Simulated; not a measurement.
# C6Sc2Ti6, PBE: a self-consistent calculation at fixed positions

Program: an electronic-structure code (development build), plane waves with its own PAW datasets. The cell is a known structure type with other elements put in, then strained and with its atoms displaced. It was generated, and needn't be a real material.

## Input

Lengths are in Å, energies in eV and positions fractional. Keys for the starting density, mixing and convergence are left out.

```yaml
crystal:
  lattice:
    - [3.436507, -0.027556, 0.02687]
    - [-1.742118, 3.087821, 0.014472]
    - [0.13436, 0.161133, 16.453425]
  atoms:
    - { symbol: C, position: [0.310693, 0.568617, 0.24548] }
    - { symbol: C, position: [0.6767, 0.372223, 0.736756] }
    - { symbol: C, position: [0.330853, 0.679193, 0.585768] }
    - { symbol: C, position: [0.708563, 0.309588, 0.08017] }
    - { symbol: C, position: [0.331887, 0.633973, 0.905465] }
    - { symbol: C, position: [0.730536, 0.318385, 0.412048] }
    - { symbol: Sc, position: [0.971382, 0.009062, 0.989682] }
    - { symbol: Sc, position: [0.981443, 0.990866, 0.5107] }
    - { symbol: Ti, position: [0.287416, 0.665005, 0.124459] }
    - { symbol: Ti, position: [0.696593, 0.384699, 0.615943] }
    - { symbol: Ti, position: [0.367702, 0.648463, 0.361376] }
    - { symbol: Ti, position: [0.685862, 0.360734, 0.875302] }
    - { symbol: Ti, position: [0.28386, 0.67218, 0.750739] }
    - { symbol: Ti, position: [0.660868, 0.297999, 0.249524] }
kpoints:
  mp_grid: { grid: [6, 6, 2], shift: [0.0, 0.0, 0.5] }
magnetization:
  spin_polarized: false
scf:
  occupations: { method: fermi_dirac, width: 0.0711 }
  lower_state_search: "off"
hamiltonian:
  pseudopotentials: { kind: paw }
  xc: pbe
basis:
  ecutwfc: 420
```

## Result

- Free energy: -20778.7589 eV per cell, -1484.1971 eV per atom (its zero depends on the PAW datasets)
- Energy extrapolated to zero smearing: -20778.6540 eV per cell
- Valence electrons: 118
- k-points at the start of the run: 36
- Spin: not polarised

Electrons near each atom are the smooth valence density's integral over a sphere (radii in Å: C 1.06, Sc 1.40, Ti 1.40). The spheres may overlap, only waves up to 11 Å⁻¹ are summed, and the values aren't ionic charges.

| Atom | Electrons |
|---|---|
| C 1 | 4.25 |
| C 2 | 4.10 |
| C 3 | 3.96 |
| C 4 | 3.83 |
| C 5 | 3.93 |
| C 6 | 3.70 |
| Sc 7 | 9.87 |
| Sc 8 | 9.90 |
| Ti 9 | 11.54 |
| Ti 10 | 11.78 |
| Ti 11 | 11.49 |
| Ti 12 | 11.59 |
| Ti 13 | 11.50 |
| Ti 14 | 11.65 |

Long-wave Fourier components of the smooth valence density, as its integral over the cell times exp(-iG·r), in electrons:

| h k l | d, Å | Re | Im |
|---|---|---|---|
| 0 0 1 | 16.450 | 0.18 | 0.51 |
| 0 0 2 | 8.225 | -3.33 | -0.58 |
| 0 0 3 | 5.483 | 0.67 | 6.76 |
| 0 0 4 | 4.112 | -2.97 | -4.61 |
| 0 0 5 | 3.290 | -1.94 | 6.85 |
| 0 1 0 | 3.073 | -20.3 | -0.07 |
| 0 1 1 | 3.031 | 1.70 | -2.12 |
| 1 -1 0 | 3.020 | -17.9 | 1.80 |
| 0 1 -1 | 3.011 | -0.46 | 0.62 |
| 1 0 0 | 2.979 | -9.84 | 2.52 |
| 1 -1 1 | 2.973 | 6.27 | 1.63 |
| 1 -1 -1 | 2.968 | -11.5 | 0.09 |
| 1 0 1 | 2.943 | -3.61 | 1.80 |
| 1 0 -1 | 2.919 | 6.44 | -5.15 |

This state isn't known to be the ground state.
